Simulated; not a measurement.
# Cs2SbBr6, r2SCAN: a self-consistent calculation at fixed positions

Program: an electronic-structure code (development build), plane waves with its own PAW datasets. The cell is a known structure type with other elements put in, at an estimated volume. It was generated, and needn't be a real material.

## Input

Lengths are in Å, energies in eV and positions fractional. Keys for the starting density, mixing and convergence are left out.

```yaml
crystal:
  lattice:
    - [0.0, 5.349958, 5.349958]
    - [5.349958, 0.0, 5.349958]
    - [5.349958, 5.349958, 0.0]
  atoms:
    - { symbol: Cs, position: [0.25, 0.25, 0.25] }
    - { symbol: Cs, position: [0.75, 0.75, 0.75] }
    - { symbol: Sb, position: [0.0, 0.0, 0.0] }
    - { symbol: Br, position: [0.76, 0.24, 0.24] }
    - { symbol: Br, position: [0.24, 0.76, 0.24] }
    - { symbol: Br, position: [0.24, 0.76, 0.76] }
    - { symbol: Br, position: [0.76, 0.24, 0.76] }
    - { symbol: Br, position: [0.24, 0.24, 0.76] }
    - { symbol: Br, position: [0.76, 0.76, 0.24] }
kpoints:
  mp_grid: { grid: [3, 3, 3], shift: [0.0, 0.0, 0.0] }
magnetization:
  spin_polarized: false
scf:
  occupations: { method: fermi_dirac, width: 0.0392 }
  lower_state_search: "off"
hamiltonian:
  pseudopotentials: { kind: paw }
  xc: r2scan
basis:
  ecutwfc: 500
```

## Result

- Free energy: -34639.4890 eV per cell, -3848.8321 eV per atom (its zero depends on the PAW datasets)
- Energy extrapolated to zero smearing: -34639.4827 eV per cell
- Valence electrons: 75
- k-points at the start of the run: 4
- Spin: not polarised

Electrons near each atom are the smooth valence density's integral over a sphere (radii in Å: Cs 1.40, Sb 1.40, Br 1.40). The spheres may overlap, only waves up to 11 Å⁻¹ are summed, and the values aren't ionic charges.

| Atom | Electrons |
|---|---|
| Cs 1 | 6.68 |
| Cs 2 | 6.68 |
| Sb 3 | 13.13 |
| Br 4 | 6.14 |
| Br 5 | 6.14 |
| Br 6 | 6.14 |
| Br 7 | 6.14 |
| Br 8 | 6.14 |
| Br 9 | 6.14 |

Long-wave Fourier components of the smooth valence density, as the integral over the cell of the density times exp(-iG·r), in electrons:

| h k l | d, Å | Re | Im |
|---|---|---|---|
| 0 0 1 | 6.178 | 14.9 | 0.00 |
| 0 1 0 | 6.178 | 14.9 | 0.00 |
| 1 0 0 | 6.178 | 14.9 | 0.00 |
| 1 1 1 | 6.178 | 14.9 | 0.00 |
| 0 1 1 | 5.350 | 10.7 | 0.00 |
| 1 0 1 | 5.350 | 10.7 | 0.00 |
| 1 1 0 | 5.350 | 10.7 | 0.00 |
| 0 1 -1 | 3.783 | 10.9 | 0.00 |
| 1 0 -1 | 3.783 | 10.9 | 0.00 |
| 1 1 2 | 3.783 | 10.9 | 0.00 |
| 1 2 1 | 3.783 | 10.9 | 0.00 |
| 1 -1 0 | 3.783 | 10.9 | 0.00 |
| 2 1 1 | 3.783 | 10.9 | 0.00 |
| 0 1 2 | 3.226 | 8.83 | 0.00 |

This state isn't known to be the ground state.
